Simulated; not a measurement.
# K2PdCl6, PBE: a self-consistent calculation at fixed positions

Program: an electronic-structure code (development build), plane waves with its own PAW datasets. The cell is a slab in vacuum. It was generated, and needn't be a real material.

## Input

Lengths are in Å, energies in eV and positions fractional. Keys for the starting density, mixing and convergence are left out.

```yaml
crystal:
  lattice:
    - [5.659342, 0.0, 0.0]
    - [2.833185, -4.90227, 0.0]
    - [0.0, 0.0, 20.53808751]
  atoms:
    - { symbol: K, position: [0.367828, 0.381496, 0.4707751] }
    - { symbol: K, position: [0.0347, 0.047276, 0.58291387] }
    - { symbol: Pd, position: [0.041979, 0.040964, 0.41386522] }
    - { symbol: Cl, position: [0.360384, 0.879968, 0.46922264] }
    - { symbol: Cl, position: [0.876343, 0.352697, 0.46797567] }
    - { symbol: Cl, position: [0.043528, 0.536929, 0.58372264] }
    - { symbol: Cl, position: [0.524792, 0.060027, 0.58613479] }
    - { symbol: Cl, position: [0.523078, 0.544061, 0.58528928] }
    - { symbol: Cl, position: [0.877458, 0.891031, 0.46611273] }
kpoints:
  mp_grid: { grid: [4, 4, 1], shift: [0.0, 0.0, 0.0] }
magnetization:
  spin_polarized: false
scf:
  occupations: { method: fermi_dirac }
  lower_state_search: "off"
hamiltonian:
  pseudopotentials: { kind: paw }
  xc: pbe
efield:
  axis: 3
  dipole_correction: true
  amplitude: 0.287
basis:
  ecutwfc: 420
```

## Result

- Free energy: -16521.8321 eV per cell, -1835.7591 eV per atom (its zero depends on the PAW datasets)
- Energy extrapolated to zero smearing: -16521.7538 eV per cell
- Valence electrons: 78
- k-points at the start of the run: 10
- Spin: not polarised

Electrons near each atom are the smooth valence density's integral over a sphere (radii in Å: K 1.40, Pd 1.40, Cl 1.28). The spheres may overlap, only waves up to 11 Å⁻¹ are summed, and the values aren't ionic charges.

| Atom | Electrons |
|---|---|
| K 1 | 8.06 |
| K 2 | 8.03 |
| Pd 3 | 18.96 |
| Cl 4 | 6.78 |
| Cl 5 | 6.89 |
| Cl 6 | 6.15 |
| Cl 7 | 6.15 |
| Cl 8 | 6.16 |
| Cl 9 | 6.92 |

Long-wave Fourier components of the smooth valence density, as its integral over the cell times exp(-iG·r), in electrons:

| h k l | d, Å | Re | Im |
|---|---|---|---|
| 0 0 1 | 20.538 | -69.7 | 0.04 |
| 0 0 2 | 10.269 | 48.0 | 1.31 |
| 0 0 3 | 6.846 | -20.4 | -4.61 |
| 0 0 4 | 5.135 | -4.21 | 9.16 |
| 1 1 0 | 4.903 | 16.1 | -6.13 |
| 0 1 0 | 4.902 | 15.4 | -6.97 |
| 1 0 0 | 4.900 | 15.2 | -6.92 |
| 1 1 1 | 4.769 | -17.4 | -1.20 |
| 1 1 -1 | 4.769 | -10.5 | 11.3 |
| 0 1 1 | 4.768 | -14.6 | -0.70 |
| 0 1 -1 | 4.768 | -11.5 | 13.1 |
| 1 0 1 | 4.766 | -14.5 | -0.81 |
| 1 0 -1 | 4.766 | -11.5 | 13.2 |
| 1 1 2 | 4.425 | 13.8 | 8.22 |

This state isn't known to be the ground state.
